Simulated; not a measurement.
# Tb2S4Cs2, PBEsol +U: a self-consistent calculation at fixed positions

Program: an electronic-structure code (development build), plane waves with its own PAW datasets. The cell is a known structure type with other elements put in, at an estimated volume. It was generated, and needn't be a real material.

## Input

Lengths are in Å, energies in eV and positions fractional. Keys for the starting density, mixing and convergence are left out.

```yaml
crystal:
  lattice:
    - [0.0, 4.809954, 7.784545]
    - [-2.082775, 3.607468, 0.0]
    - [4.16555, 2.404982, -7.784545]
  atoms:
    - { symbol: Tb, position: [0.0, 0.0, 0.5], spin: 5.22 }
    - { symbol: Tb, position: [0.5, 0.0, 0.0], spin: -5.22 }
    - { symbol: S, position: [0.463, 0.537, 0.7685] }
    - { symbol: S, position: [0.963, 0.537, 0.2685] }
    - { symbol: S, position: [0.037, 0.463, 0.7315] }
    - { symbol: S, position: [0.537, 0.463, 0.2315] }
    - { symbol: Cs, position: [0.0, 0.0, 0.0] }
    - { symbol: Cs, position: [0.5, 0.0, 0.5] }
kpoints:
  mp_grid: { grid: [3, 5, 3], shift: [0.5, 0.5, 0.5] }
magnetization:
  spin_polarized: true
scf:
  occupations: { method: fermi_dirac }
  lower_state_search: "off"
hamiltonian:
  pseudopotentials: { kind: paw }
  xc: pbesol
  hubbard:
    projectors: all-electron-ortho-atomic
    sites: [{ species: Tb, l: f, u_eff: 3.6 }, { species: S, l: p, u_eff: 0.0 }]
    v: [{ species: [Tb, S], l: [f, p], v: 1.53, r_cut: 3.41 }]
basis:
  ecutwfc: 420
```

## Result

- Free energy: -34399.8551 eV per cell, -4299.9819 eV per atom (its zero depends on the PAW datasets)
- Valence electrons: 80
- Spin: collinear
- Total spin moment of the cell: about 0.0 μB

Electrons near each atom are the smooth valence density's integral over a sphere (radii in Å: Tb 1.40, S 1.32, Cs 1.40). The spheres may overlap, only waves up to 11 Å⁻¹ are summed, and the values aren't ionic charges. The spin moments are the program's own, from other spheres that don't overlap.

| Atom | Electrons | Spin moment, μB |
|---|---|---|
| Tb 1 | 16.61 | 5.89 |
| Tb 2 | 16.61 | -5.89 |
| S 3 | 5.32 | 0.00 |
| S 4 | 5.32 | 0.00 |
| S 5 | 5.32 | 0.00 |
| S 6 | 5.32 | 0.00 |
| Cs 7 | 6.71 | 0.00 |
| Cs 8 | 6.71 | 0.00 |

Long-wave Fourier components of the smooth valence density, as its integral over the cell times exp(-iG·r), in electrons:

| h k l | d, Å | Re | Im |
|---|---|---|---|
| 1 0 -1 | 7.785 | -27.0 | 0.00 |
| 2 0 -2 | 3.892 | 24.4 | 0.00 |
| 1 0 1 | 3.565 | -16.0 | 0.00 |
| 1 1 -1 | 3.565 | -16.0 | 0.00 |
| 1 1 1 | 3.565 | -16.0 | 0.00 |
| 0 0 2 | 3.447 | 20.1 | 0.00 |
| 0 1 0 | 3.447 | 20.1 | 0.00 |
| 2 1 0 | 3.447 | 20.1 | 0.00 |
| 2 0 0 | 3.069 | 39.6 | 0.00 |
| 2 1 -2 | 3.069 | 39.6 | 0.00 |
| 0 1 2 | 3.069 | 39.6 | 0.00 |
| 1 0 -3 | 2.855 | -11.4 | 0.00 |
| 3 1 -1 | 2.855 | -11.4 | 0.00 |
| 1 -1 -1 | 2.855 | -11.4 | 0.00 |

This state isn't known to be the ground state. An open f shell has many self-consistent states, and a run often ends in a higher one.
